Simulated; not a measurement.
# Ag4S4C4N4, PBE: a self-consistent calculation at fixed positions

Program: an electronic-structure code (development build), plane waves with its own PAW datasets. The cell matches entry 8100412 of the Crystallography Open Database, at 1.043 times its volume per atom.

## Input

Lengths are in Å, energies in eV and positions fractional. Keys for the starting density, mixing and convergence are left out.

```yaml
crystal:
  lattice:
    - [4.457629, 4.055063, 0.0]
    - [4.457629, -4.055063, 0.0]
    - [0.544285, 0.0, -8.30424]
  atoms:
    - { symbol: Ag, position: [0.45804, 0.75408, 0.90484] }
    - { symbol: Ag, position: [0.24592, 0.54196, 0.59516] }
    - { symbol: Ag, position: [0.54196, 0.24592, 0.09516] }
    - { symbol: Ag, position: [0.75408, 0.45804, 0.40484] }
    - { symbol: S, position: [0.70259, 0.76679, 0.193] }
    - { symbol: S, position: [0.23321, 0.29741, 0.307] }
    - { symbol: S, position: [0.29741, 0.23321, 0.807] }
    - { symbol: S, position: [0.76679, 0.70259, 0.693] }
    - { symbol: C, position: [0.9577, 0.7517, 0.1064] }
    - { symbol: C, position: [0.2483, 0.0423, 0.3936] }
    - { symbol: C, position: [0.0423, 0.2483, 0.8936] }
    - { symbol: C, position: [0.7517, 0.9577, 0.6064] }
    - { symbol: "N", position: [0.1411, 0.7397, 0.0439] }
    - { symbol: "N", position: [0.2603, 0.8589, 0.4561] }
    - { symbol: "N", position: [0.8589, 0.2603, 0.9561] }
    - { symbol: "N", position: [0.7397, 0.1411, 0.5439] }
kpoints:
  mp_grid: { grid: [3, 3, 2], shift: [0.0, 0.0, 0.5] }
magnetization:
  spin_polarized: false
scf:
  occupations: { method: fermi_dirac }
  lower_state_search: "off"
hamiltonian:
  pseudopotentials: { kind: paw }
  xc: pbe
basis:
  ecutwfc: 420
```

## Result

- Free energy: -36505.9260 eV per cell, -2281.6204 eV per atom (its zero depends on the PAW datasets)
- Energy extrapolated to zero smearing: -36505.9260 eV per cell
- Valence electrons: 136
- k-points at the start of the run: 6
- Spin: not polarised

Electrons near each atom are the smooth valence density's integral over a sphere (radii in Å: Ag 1.40, S 1.32, C 1.06, N 1.02). The spheres may overlap, only waves up to 11 Å⁻¹ are summed, and the values aren't ionic charges.

| Atom | Electrons |
|---|---|
| Ag 1 | 17.94 |
| Ag 2 | 17.94 |
| Ag 3 | 17.94 |
| Ag 4 | 17.94 |
| S 5 | 5.62 |
| S 6 | 5.62 |
| S 7 | 5.62 |
| S 8 | 5.62 |
| C 9 | 4.72 |
| C 10 | 4.72 |
| C 11 | 4.72 |
| C 12 | 4.72 |
| N 13 | 5.24 |
| N 14 | 5.24 |
| N 15 | 5.24 |
| N 16 | 5.24 |

Long-wave Fourier components of the smooth valence density, as its integral over the cell times exp(-iG·r), in electrons:

| h k l | d, Å | Re | Im |
|---|---|---|---|
| 0 1 0 | 5.993 | -21.8 | 0.00 |
| 1 0 0 | 5.993 | -21.8 | 0.00 |
| 0 1 1 | 4.965 | 1.48 | 0.00 |
| 1 0 1 | 4.965 | -1.48 | 0.00 |
| 0 1 -1 | 4.761 | 32.1 | 0.00 |
| 1 0 -1 | 4.761 | -32.1 | 0.00 |
| 1 1 0 | 4.448 | 7.92 | 0.00 |
| 0 0 2 | 4.152 | 27.1 | 0.00 |
| 1 -1 0 | 4.055 | -13.2 | 0.00 |
| 1 -1 1 | 3.644 | -34.5 | 0.00 |
| 1 -1 -1 | 3.644 | 34.5 | 0.00 |
| 0 1 2 | 3.486 | -7.79 | 0.00 |
| 1 0 2 | 3.486 | -7.79 | 0.00 |
| 0 1 -2 | 3.345 | 0.12 | 0.00 |

This state isn't known to be the ground state.
